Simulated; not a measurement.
# FeC2F2S2, r2SCAN: a self-consistent calculation at fixed positions

Program: an electronic-structure code (development build), plane waves with its own PAW datasets. The cell is a known structure type with other elements put in, then strained and with its atoms displaced. It was generated, and needn't be a real material.

## Input

Lengths are in Å, energies in eV and positions fractional. Keys for the starting density, mixing and convergence are left out.

```yaml
crystal:
  lattice:
    - [0.009479, 3.825701, 0.001089]
    - [5.415998, -1.899387, 0.000701]
    - [1.630792, 0.00232, -6.072677]
  atoms:
    - { symbol: Fe, position: [0.008506, 0.009539, 0.018284] }
    - { symbol: C, position: [0.787454, 0.5286, 0.784787] }
    - { symbol: C, position: [0.191178, 0.485874, 0.241111] }
    - { symbol: F, position: [0.878091, 0.741406, 0.826639] }
    - { symbol: F, position: [0.199131, 0.294515, 0.185464] }
    - { symbol: S, position: [0.607323, 0.232147, 0.714589] }
    - { symbol: S, position: [0.397342, 0.800987, 0.293616] }
kpoints:
  mp_grid: { grid: [5, 4, 3], shift: [0.0, 0.0, 0.5] }
magnetization:
  spin_polarized: false
scf:
  occupations: { method: fermi_dirac, width: 0.0995 }
  lower_state_search: "off"
hamiltonian:
  pseudopotentials: { kind: paw }
  xc: r2scan
basis:
  ecutwfc: 500
```

## Result

- Free energy: -8405.4828 eV per cell, -1200.7833 eV per atom (its zero depends on the PAW datasets)
- Energy extrapolated to zero smearing: -8405.3561 eV per cell
- Valence electrons: 50
- k-points at the start of the run: 31
- Spin: not polarised

Electrons near each atom are the smooth valence density's integral over a sphere (radii in Å: Fe 1.40, C 1.06, F 0.96, S 1.32). The spheres may overlap, only waves up to 11 Å⁻¹ are summed, and the values aren't ionic charges.

| Atom | Electrons |
|---|---|
| Fe 1 | 15.19 |
| C 2 | 4.55 |
| C 3 | 4.55 |
| F 4 | 6.94 |
| F 5 | 6.96 |
| S 6 | 5.29 |
| S 7 | 5.30 |

Long-wave Fourier components of the smooth valence density, as its integral over the cell times exp(-iG·r), in electrons:

| h k l | d, Å | Re | Im |
|---|---|---|---|
| 0 0 1 | 6.073 | 18.5 | -1.99 |
| 0 1 0 | 5.236 | 7.41 | -0.54 |
| 0 1 1 | 4.598 | 7.69 | -1.38 |
| 1 0 0 | 3.599 | 14.9 | -1.87 |
| 1 -1 0 | 3.588 | 14.8 | -1.62 |
| 0 1 -1 | 3.538 | 15.2 | 0.47 |
| 1 0 1 | 3.224 | -0.30 | -0.27 |
| 1 -1 -1 | 3.217 | 1.75 | 0.36 |
| 0 0 2 | 3.037 | -4.23 | -1.18 |
| 0 1 2 | 2.984 | 4.90 | -2.28 |
| 1 0 -1 | 2.983 | 29.4 | -0.69 |
| 1 -1 1 | 2.975 | 28.7 | -2.40 |
| 0 2 1 | 2.668 | 13.2 | -2.97 |
| 0 2 0 | 2.618 | 1.57 | 1.38 |

This state isn't known to be the ground state.
